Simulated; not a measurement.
# LaB6, HSE06: a self-consistent calculation at fixed positions

Program: an electronic-structure code (development build), plane waves with its own PAW datasets. The cell is a known structure type with other elements put in, then strained and with its atoms displaced. It was generated, and needn't be a real material.

## Input

Lengths are in Å, energies in eV and positions fractional. Keys for the starting density, mixing and convergence are left out.

```yaml
crystal:
  lattice:
    - [4.16225, 0.01619, -0.027838]
    - [0.01619, 4.162287, -0.021395]
    - [-0.027838, -0.021395, 4.130618]
  atoms:
    - { symbol: La, position: [0.006675, 0.995887, 0.998735] }
    - { symbol: B, position: [0.202831, 0.502895, 0.496219] }
    - { symbol: B, position: [0.498401, 0.203653, 0.503473] }
    - { symbol: B, position: [0.808206, 0.488407, 0.498438] }
    - { symbol: B, position: [0.504866, 0.810575, 0.495088] }
    - { symbol: B, position: [0.500888, 0.50293, 0.20109] }
    - { symbol: B, position: [0.49463, 0.495973, 0.793957] }
kpoints:
  mp_grid: { grid: [3, 3, 3], shift: [0, 0, 0] }
magnetization:
  spin_polarized: false
scf:
  occupations: { method: gaussian, width: 0.0344 }
hamiltonian:
  pseudopotentials: { kind: paw }
  xc: hse06
basis:
  ecutwfc: 420
```

## Result

The hybrid ran on the mesh above. Its free energy and density were then corrected to a 4×4×4 mesh, by adding the change that a PBE run showed between the two meshes.

- Free energy: -7194.5944 eV per cell, -1027.7992 eV per atom (its zero depends on the PAW datasets)
- Valence electrons: 29
- k-points at the start of the run: 14
- Spin: not polarised

Electrons near each atom are the smooth valence density's integral over a sphere (radii in Å: La 1.40, B 1.15). The spheres may overlap, only waves up to 11 Å⁻¹ are summed, and the values aren't ionic charges.

| Atom | Electrons |
|---|---|
| La 1 | 8.14 |
| B 2 | 3.64 |
| B 3 | 3.67 |
| B 4 | 3.53 |
| B 5 | 3.50 |
| B 6 | 3.58 |
| B 7 | 3.60 |

Long-wave Fourier components of the smooth valence density, as its integral over the cell times exp(-iG·r), in electrons:

| h k l | d, Å | Re | Im |
|---|---|---|---|
| 0 1 0 | 4.162 | -0.69 | -0.03 |
| 1 0 0 | 4.162 | -0.71 | -0.33 |
| 0 0 1 | 4.130 | -0.84 | -0.02 |
| 1 1 0 | 2.954 | 4.81 | 0.08 |
| 1 0 -1 | 2.951 | 4.82 | -0.17 |
| 0 1 -1 | 2.947 | 4.69 | 0.18 |
| 1 -1 0 | 2.932 | 4.59 | -0.20 |
| 0 1 1 | 2.917 | 4.87 | 0.29 |
| 1 0 1 | 2.912 | 4.79 | -0.15 |
| 1 1 -1 | 2.422 | 4.51 | -0.15 |
| 1 -1 -1 | 2.393 | 4.25 | -0.22 |
| 1 -1 1 | 2.388 | 4.36 | -0.13 |
| 1 1 1 | 2.384 | 4.06 | -0.06 |
| 0 2 0 | 2.081 | 3.16 | 0.26 |

This state isn't known to be the ground state.
